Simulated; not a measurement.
# Si2As, PBE: a self-consistent calculation at fixed positions

Program: an electronic-structure code (development build), plane waves with its own PAW datasets. The cell is a known structure type with other elements put in, then strained and with its atoms displaced. It was generated, and needn't be a real material.

## Input

Lengths are in Å, energies in eV and positions fractional. Keys for the starting density, mixing and convergence are left out.

```yaml
crystal:
  lattice:
    - [0.020142, 3.262409, -0.006719]
    - [3.317829, 0.020142, 0.011278]
    - [1.655247, 1.649461, -4.039817]
  atoms:
    - { symbol: Si, position: [0.388367, 0.303568, 0.332298] }
    - { symbol: Si, position: [0.706482, 0.638046, 0.70793] }
    - { symbol: As, position: [0.006737, 0.04007, 0.992887] }
kpoints:
  mp_grid: { grid: [6, 6, 5], shift: [0.5, 0.0, 0.5] }
magnetization:
  spin_polarized: false
scf:
  occupations: { method: fermi_dirac }
  lower_state_search: "off"
hamiltonian:
  pseudopotentials: { kind: paw }
  xc: pbe
basis:
  ecutwfc: 420
```

## Result

- Free energy: -6125.6920 eV per cell, -2041.8973 eV per atom (its zero depends on the PAW datasets)
- Energy extrapolated to zero smearing: -6125.6731 eV per cell
- Valence electrons: 23
- k-points at the start of the run: 90
- Spin: not polarised

Electrons near each atom are the smooth valence density's integral over a sphere (radii in Å: Si 1.40, As 1.40). The spheres may overlap, only waves up to 11 Å⁻¹ are summed, and the values aren't ionic charges.

| Atom | Electrons |
|---|---|
| Si 1 | 3.42 |
| Si 2 | 3.50 |
| As 3 | 14.39 |

Long-wave Fourier components of the smooth valence density, as its integral over the cell times exp(-iG·r), in electrons:

| h k l | d, Å | Re | Im |
|---|---|---|---|
| 0 0 1 | 4.042 | 10.3 | 0.72 |
| 0 1 0 | 3.077 | 8.77 | -2.75 |
| 0 1 1 | 3.062 | 8.58 | -2.19 |
| 1 0 1 | 3.030 | 8.96 | 0.54 |
| 1 0 0 | 3.021 | 8.96 | -0.07 |
| 1 1 1 | 2.341 | 8.71 | -2.21 |
| 1 -1 0 | 2.312 | 8.54 | 1.42 |
| 0 1 -1 | 2.099 | 7.31 | -2.13 |
| 0 1 2 | 2.085 | 7.50 | -1.21 |
| 1 0 2 | 2.082 | 7.53 | 0.28 |
| 1 0 -1 | 2.073 | 7.51 | -0.67 |
| 1 1 0 | 2.027 | 6.93 | -2.10 |
| 1 1 2 | 2.024 | 7.10 | -1.47 |
| 0 0 2 | 2.021 | 7.17 | 0.66 |

This state isn't known to be the ground state.
